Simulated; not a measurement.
# K2F6IrNa, PBE: a self-consistent calculation at fixed positions

Program: an electronic-structure code (development build), plane waves with its own PAW datasets. The cell is a known structure type with other elements put in, then strained and with its atoms displaced. It was generated, and needn't be a real material.

## Input

Lengths are in Å, energies in eV and positions fractional. Keys for the starting density, mixing and convergence are left out.

```yaml
crystal:
  lattice:
    - [-0.139925, 4.273632, 4.367611]
    - [4.185993, -0.17209, 4.399776]
    - [4.037543, 4.157348, -0.023641]
  atoms:
    - { symbol: K, position: [0.251942, 0.263459, 0.252756] }
    - { symbol: K, position: [0.753671, 0.749734, 0.751437] }
    - { symbol: F, position: [0.764075, 0.258697, 0.217815] }
    - { symbol: F, position: [0.218956, 0.781334, 0.233088] }
    - { symbol: F, position: [0.23069, 0.771272, 0.761452] }
    - { symbol: F, position: [0.780589, 0.22885, 0.759636] }
    - { symbol: F, position: [0.242863, 0.250286, 0.758316] }
    - { symbol: F, position: [0.755257, 0.758181, 0.222531] }
    - { symbol: Ir, position: [0.001075, 0.014562, 0.984722] }
    - { symbol: Na, position: [0.50042, 0.495741, 0.501827] }
kpoints:
  mp_grid: { grid: [4, 4, 4], shift: [0.0, 0.5, 0.0] }
magnetization:
  spin_polarized: false
scf:
  occupations: { method: fermi_dirac }
  lower_state_search: "off"
hamiltonian:
  pseudopotentials: { kind: paw }
  xc: pbe
basis:
  ecutwfc: 420
```

## Result

- Free energy: -21353.1655 eV per cell, -2135.3166 eV per atom (its zero depends on the PAW datasets)
- Energy extrapolated to zero smearing: -21353.1649 eV per cell
- Valence electrons: 86
- k-points at the start of the run: 32
- Spin: not polarised

Electrons near each atom are the smooth valence density's integral over a sphere (radii in Å: K 1.40, F 0.96, Ir 1.40, Na 1.40). The spheres may overlap, only waves up to 11 Å⁻¹ are summed, and the values aren't ionic charges.

| Atom | Electrons |
|---|---|
| K 1 | 7.79 |
| K 2 | 7.79 |
| F 3 | 6.73 |
| F 4 | 6.72 |
| F 5 | 6.74 |
| F 6 | 6.76 |
| F 7 | 6.68 |
| F 8 | 6.66 |
| Ir 9 | 16.25 |
| Na 10 | 8.45 |

Long-wave Fourier components of the smooth valence density, as its integral over the cell times exp(-iG·r), in electrons:

| h k l | d, Å | Re | Im |
|---|---|---|---|
| 0 1 0 | 5.091 | 8.19 | -1.51 |
| 1 0 0 | 5.043 | 10.3 | -0.03 |
| 0 0 1 | 4.854 | 9.85 | 1.54 |
| 1 1 1 | 4.820 | 7.94 | -0.23 |
| 1 1 0 | 4.395 | 19.8 | -1.42 |
| 1 0 1 | 4.294 | 20.1 | 2.99 |
| 0 1 1 | 4.175 | 19.8 | 1.53 |
| 1 -1 0 | 3.100 | 16.9 | -0.31 |
| 0 1 -1 | 3.091 | 16.1 | -2.13 |
| 2 1 1 | 3.052 | 16.3 | -1.35 |
| 1 2 1 | 3.029 | 15.7 | -1.23 |
| 1 0 -1 | 3.025 | 16.0 | -0.12 |
| 1 1 2 | 2.896 | 15.2 | 0.40 |
| 1 2 0 | 2.660 | 3.21 | -2.06 |

This state isn't known to be the ground state.
